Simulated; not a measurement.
# Zn4Pr4, r2SCAN: a self-consistent calculation at fixed positions

Program: an electronic-structure code (development build), plane waves with its own PAW datasets. The cell is strained, with displaced atoms. It was generated, and needn't be a real material.

## Input

Lengths are in Å, energies in eV and positions fractional. Keys for the starting density, mixing and convergence are left out.

```yaml
crystal:
  lattice:
    - [3.705608, 3.718663, -3.704755]
    - [-3.721922, 3.729895, 3.699674]
    - [3.728529, -0.010697, 3.716978]
  atoms:
    - { symbol: Zn, position: [0.242971, 0.250468, 0.500483] }
    - { symbol: Zn, position: [0.754306, 0.757948, 0.501831] }
    - { symbol: Zn, position: [0.502021, 0.003935, 0.001363] }
    - { symbol: Zn, position: [0.996395, 0.504088, 0.000749] }
    - { symbol: Pr, position: [0.004302, 0.003705, 0.995044] }
    - { symbol: Pr, position: [0.496149, 0.501711, 0.997106] }
    - { symbol: Pr, position: [0.755267, 0.255443, 0.500861] }
    - { symbol: Pr, position: [0.243866, 0.749121, 0.497075] }
kpoints:
  mp_grid: { grid: [3, 3, 4], shift: [0.0, 0.5, 0.0] }
magnetization:
  spin_polarized: false
scf:
  occupations: { method: fermi_dirac }
  lower_state_search: standard
hamiltonian:
  pseudopotentials: { kind: paw }
  xc: r2scan
basis:
  ecutwfc: 500
```

## Result

- Free energy: -41094.1983 eV per cell, -5136.7748 eV per atom (its zero depends on the PAW datasets)
- Energy extrapolated to zero smearing: -41093.5795 eV per cell
- Valence electrons: 100
- k-points at the start of the run: 19
- Spin: not polarised

Electrons near each atom are the smooth valence density's integral over a sphere (radii in Å: Zn 1.40, Pr 1.40). The spheres may overlap, only waves up to 11 Å⁻¹ are summed, and the values aren't ionic charges.

| Atom | Electrons |
|---|---|
| Zn 1 | 11.24 |
| Zn 2 | 11.23 |
| Zn 3 | 11.23 |
| Zn 4 | 11.25 |
| Pr 5 | 10.41 |
| Pr 6 | 10.40 |
| Pr 7 | 10.41 |
| Pr 8 | 10.41 |

Long-wave Fourier components of the smooth valence density, as its integral over the cell times exp(-iG·r), in electrons:

| h k l | d, Å | Re | Im |
|---|---|---|---|
| 0 1 0 | 6.079 | 0.10 | -0.13 |
| 1 0 0 | 6.067 | 1.52 | -0.13 |
| 0 0 1 | 5.265 | 0.00 | 0.36 |
| 1 -1 0 | 5.244 | 0.00 | 0.07 |
| 0 1 -1 | 3.990 | -0.26 | -0.15 |
| 1 0 -1 | 3.979 | -1.00 | -0.20 |
| 1 0 1 | 3.973 | -1.51 | 0.08 |
| 0 1 1 | 3.970 | -0.04 | -0.01 |
| 1 1 0 | 3.724 | -8.94 | 0.29 |
| 1 -1 1 | 3.721 | -8.96 | -0.05 |
| 1 -1 -1 | 3.710 | -8.99 | -1.48 |
| 1 -2 0 | 3.167 | 0.23 | 0.18 |
| 2 -1 0 | 3.162 | 0.25 | -1.13 |
| 1 1 -1 | 3.046 | -0.03 | -0.23 |

This state isn't known to be the ground state.
